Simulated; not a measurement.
# Au2Rb2Sb6, r2SCAN: a self-consistent calculation at fixed positions

Program: an electronic-structure code (development build), plane waves with its own PAW datasets. The cell is a known structure type with other elements put in, at an estimated volume. It was generated, and needn't be a real material.

## Input

Lengths are in Å, energies in eV and positions fractional. Keys for the starting density, mixing and convergence are left out.

```yaml
crystal:
  lattice:
    - [3.09092, 3.635751, 5.410458]
    - [3.09092, -3.635751, 5.410458]
    - [7.998469, 0.0, 0.0]
  atoms:
    - { symbol: Au, position: [0.0, 0.0, 0.0] }
    - { symbol: Au, position: [0.5, 0.5, 0.5] }
    - { symbol: Rb, position: [0.7328, 0.7328, 0.7643] }
    - { symbol: Rb, position: [0.2672, 0.2672, 0.2357] }
    - { symbol: Sb, position: [0.27012, 0.80132, 0.18228] }
    - { symbol: Sb, position: [0.19868, 0.72988, 0.81772] }
    - { symbol: Sb, position: [0.72988, 0.19868, 0.81772] }
    - { symbol: Sb, position: [0.80132, 0.27012, 0.18228] }
    - { symbol: Sb, position: [0.71716, 0.71716, 0.35074] }
    - { symbol: Sb, position: [0.28284, 0.28284, 0.64926] }
kpoints:
  mp_grid: { grid: [3, 3, 3], shift: [0.5, 0.5, 0.5] }
magnetization:
  spin_polarized: false
scf:
  occupations: { method: gaussian, width: 0.033 }
  lower_state_search: "off"
hamiltonian:
  pseudopotentials: { kind: paw }
  xc: r2scan
basis:
  ecutwfc: 500
```

## Result

- Free energy: -71872.1843 eV per cell, -7187.2184 eV per atom (its zero depends on the PAW datasets)
- Energy extrapolated to zero smearing: -71872.1797 eV per cell
- Valence electrons: 146
- k-points at the start of the run: 10
- Spin: not polarised

Electrons near each atom are the smooth valence density's integral over a sphere (radii in Å: Au 1.40, Rb 1.40, Sb 1.40). The spheres may overlap, only waves up to 11 Å⁻¹ are summed, and the values aren't ionic charges.

| Atom | Electrons |
|---|---|
| Au 1 | 18.48 |
| Au 2 | 18.22 |
| Rb 3 | 7.51 |
| Rb 4 | 7.51 |
| Sb 5 | 13.11 |
| Sb 6 | 13.11 |
| Sb 7 | 13.11 |
| Sb 8 | 13.11 |
| Sb 9 | 13.15 |
| Sb 10 | 13.15 |

Long-wave Fourier components of the smooth valence density, as its integral over the cell times exp(-iG·r), in electrons:

| h k l | d, Å | Re | Im |
|---|---|---|---|
| 0 0 1 | 6.945 | 7.55 | 0.00 |
| 0 1 0 | 6.035 | -1.96 | 0.00 |
| 1 0 0 | 6.035 | -1.96 | 0.00 |
| 1 1 1 | 5.924 | 6.14 | 0.00 |
| 1 1 0 | 5.410 | 41.1 | 0.00 |
| 0 1 1 | 5.346 | 42.2 | 0.00 |
| 1 0 1 | 5.346 | 42.2 | 0.00 |
| 0 1 -1 | 4.036 | 27.7 | 0.00 |
| 1 0 -1 | 4.036 | 27.7 | 0.00 |
| 1 1 2 | 3.944 | 13.9 | 0.00 |
| 1 -1 0 | 3.636 | 17.6 | 0.00 |
| 1 2 1 | 3.606 | 15.5 | 0.00 |
| 2 1 1 | 3.606 | 15.5 | 0.00 |
| 1 1 -1 | 3.507 | 44.7 | 0.00 |

This state isn't known to be the ground state.
